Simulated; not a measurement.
# LiRhF6, LDA with spin-orbit coupling: a self-consistent calculation at fixed positions

Program: an electronic-structure code (development build), plane waves with its own PAW datasets. The cell matches entry 1531406 of the Crystallography Open Database, at 1.024 times its volume per atom.

## Input

Lengths are in Å, energies in eV and positions fractional. Keys for the starting density, mixing and convergence are left out.

```yaml
crystal:
  lattice:
    - [2.529695, 4.381558, 0.0]
    - [-2.529695, 4.381558, 0.0]
    - [0.0, -2.921038, 4.554901]
  atoms:
    - { symbol: Li, position: [0.5, 0.5, 0.5] }
    - { symbol: Rh, position: [0.0, 0.0, 0.0], spin: 1, spin_axis: [0.0, -0.53983, 0.84178] }
    - { symbol: F, position: [0.2352, 0.8902, 0.7615] }
    - { symbol: F, position: [0.6361, 0.2352, 0.7615] }
    - { symbol: F, position: [0.8902, 0.6361, 0.7615] }
    - { symbol: F, position: [0.7648, 0.1098, 0.2385] }
    - { symbol: F, position: [0.3639, 0.7648, 0.2385] }
    - { symbol: F, position: [0.1098, 0.3639, 0.2385] }
kpoints:
  mp_grid: { grid: [4, 4, 4], shift: [0.0, 0.0, 0.5] }
magnetization:
  noncollinear: true
  spin_orbit: true
scf:
  occupations: { method: gaussian, width: 0.0115 }
hamiltonian:
  pseudopotentials: { kind: paw_fr }
  xc: lda
basis:
  ecutwfc: 420
```

## Result

- Free energy: -11242.1917 eV per cell, -1405.2740 eV per atom (its zero depends on the PAW datasets)
- Energy extrapolated to zero smearing: -11242.1914 eV per cell
- Valence electrons: 62
- k-points at the start of the run: 32
- Spin: spinor wavefunctions
- Total spin moment of the cell: about (0.0, 0.0, 1.9) μB

Electrons near each atom are the smooth valence density's integral over a sphere (radii in Å: Li 1.40, Rh 1.40, F 0.96). The spheres may overlap, only waves up to 11 Å⁻¹ are summed, and the values aren't ionic charges. The spin moments are the program's own, under a smooth weight round each atom that overlaps its neighbours', so an atom can show some of a neighbour's spin and they needn't add up to the total.

| Atom | Electrons | Spin moment (x, y, z), μB |
|---|---|---|
| Li 1 | 3.19 | 0.00, 0.00, 0.02 |
| Rh 2 | 17.37 | 0.00, 0.00, 1.03 |
| F 3 | 6.66 | 0.00, 0.00, 0.20 |
| F 4 | 6.66 | 0.00, 0.00, 0.20 |
| F 5 | 6.66 | 0.00, 0.00, 0.20 |
| F 6 | 6.66 | 0.00, 0.00, 0.20 |
| F 7 | 6.66 | 0.00, 0.00, 0.20 |
| F 8 | 6.66 | 0.00, 0.00, 0.20 |

Long-wave Fourier components of the smooth valence density, as its integral over the cell times exp(-iG·r), in electrons:

| h k l | d, Å | Re | Im |
|---|---|---|---|
| 0 0 1 | 4.555 | 13.7 | 0.00 |
| 0 1 0 | 4.172 | 13.1 | 0.00 |
| 1 0 0 | 4.172 | 13.1 | 0.00 |
| 1 1 -1 | 4.172 | 13.1 | 0.00 |
| 0 1 -1 | 3.688 | 18.6 | 0.00 |
| 1 0 -1 | 3.688 | 18.6 | 0.00 |
| 1 1 0 | 3.688 | 18.6 | 0.00 |
| 0 1 1 | 2.694 | 7.25 | 0.00 |
| 1 0 1 | 2.694 | 7.25 | 0.00 |
| 1 1 -2 | 2.694 | 7.25 | 0.00 |
| 1 -1 0 | 2.530 | -3.05 | 0.00 |
| 1 2 -1 | 2.530 | -3.05 | 0.00 |
| 2 1 -1 | 2.530 | -3.05 | 0.00 |
| 0 1 -2 | 2.319 | 5.08 | 0.00 |

This state isn't known to be the ground state.
